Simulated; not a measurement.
# Li2S2Rb2, PBE: a self-consistent calculation at fixed positions

Program: an electronic-structure code (development build), plane waves with its own PAW datasets. The cell matches entry 7223669 of the Crystallography Open Database, at 0.980 times its volume per atom.

## Input

Lengths are in Å, energies in eV and positions fractional. Keys for the starting density, mixing and convergence are left out.

```yaml
crystal:
  lattice:
    - [4.394188, 0.0, 0.0]
    - [0.0, 4.394188, 0.0]
    - [0.0, 0.0, 7.206111]
  atoms:
    - { symbol: Li, position: [0.0, 0.0, 0.0] }
    - { symbol: Li, position: [0.5, 0.5, 0.0] }
    - { symbol: S, position: [0.0, 0.5, 0.1798] }
    - { symbol: S, position: [0.5, 0.0, 0.8202] }
    - { symbol: Rb, position: [0.0, 0.5, 0.6576] }
    - { symbol: Rb, position: [0.5, 0.0, 0.3424] }
kpoints:
  mp_grid: { grid: [4, 4, 3], shift: [0.0, 0.0, 0.0] }
magnetization:
  spin_polarized: false
scf:
  occupations: { method: fermi_dirac }
  lower_state_search: "off"
hamiltonian:
  pseudopotentials: { kind: paw }
  xc: pbe
basis:
  ecutwfc: 420
```

## Result

- Free energy: -8755.3646 eV per cell, -1459.2274 eV per atom (its zero depends on the PAW datasets)
- Energy extrapolated to zero smearing: -8755.3646 eV per cell
- Valence electrons: 36
- k-points at the start of the run: 12
- Spin: not polarised

Electrons near each atom are the smooth valence density's integral over a sphere (radii in Å: Li 1.40, S 1.32, Rb 1.40). The spheres may overlap, only waves up to 11 Å⁻¹ are summed, and the values aren't ionic charges.

| Atom | Electrons |
|---|---|
| Li 1 | 2.77 |
| Li 2 | 2.77 |
| S 3 | 5.33 |
| S 4 | 5.33 |
| Rb 5 | 7.49 |
| Rb 6 | 7.49 |

Long-wave Fourier components of the smooth valence density, as its integral over the cell times exp(-iG·r), in electrons:

| h k l | d, Å | Re | Im |
|---|---|---|---|
| 0 0 1 | 7.206 | 1.64 | 0.00 |
| 0 1 1 | 3.752 | 0.00 | -2.05 |
| 0 1 -1 | 3.752 | 0.00 | 2.05 |
| 1 0 1 | 3.752 | 0.00 | 2.05 |
| 1 0 -1 | 3.752 | 0.00 | -2.05 |
| 0 0 2 | 3.603 | -4.63 | 0.00 |
| 1 1 0 | 3.107 | -10.7 | 0.00 |
| 1 -1 0 | 3.107 | -10.7 | 0.00 |
| 1 1 1 | 2.853 | 5.89 | 0.00 |
| 1 1 -1 | 2.853 | 5.89 | 0.00 |
| 1 -1 1 | 2.853 | 5.89 | 0.00 |
| 1 -1 -1 | 2.853 | 5.89 | 0.00 |
| 0 1 2 | 2.786 | 0.00 | 10.5 |
| 0 1 -2 | 2.786 | 0.00 | -10.5 |

This state isn't known to be the ground state.
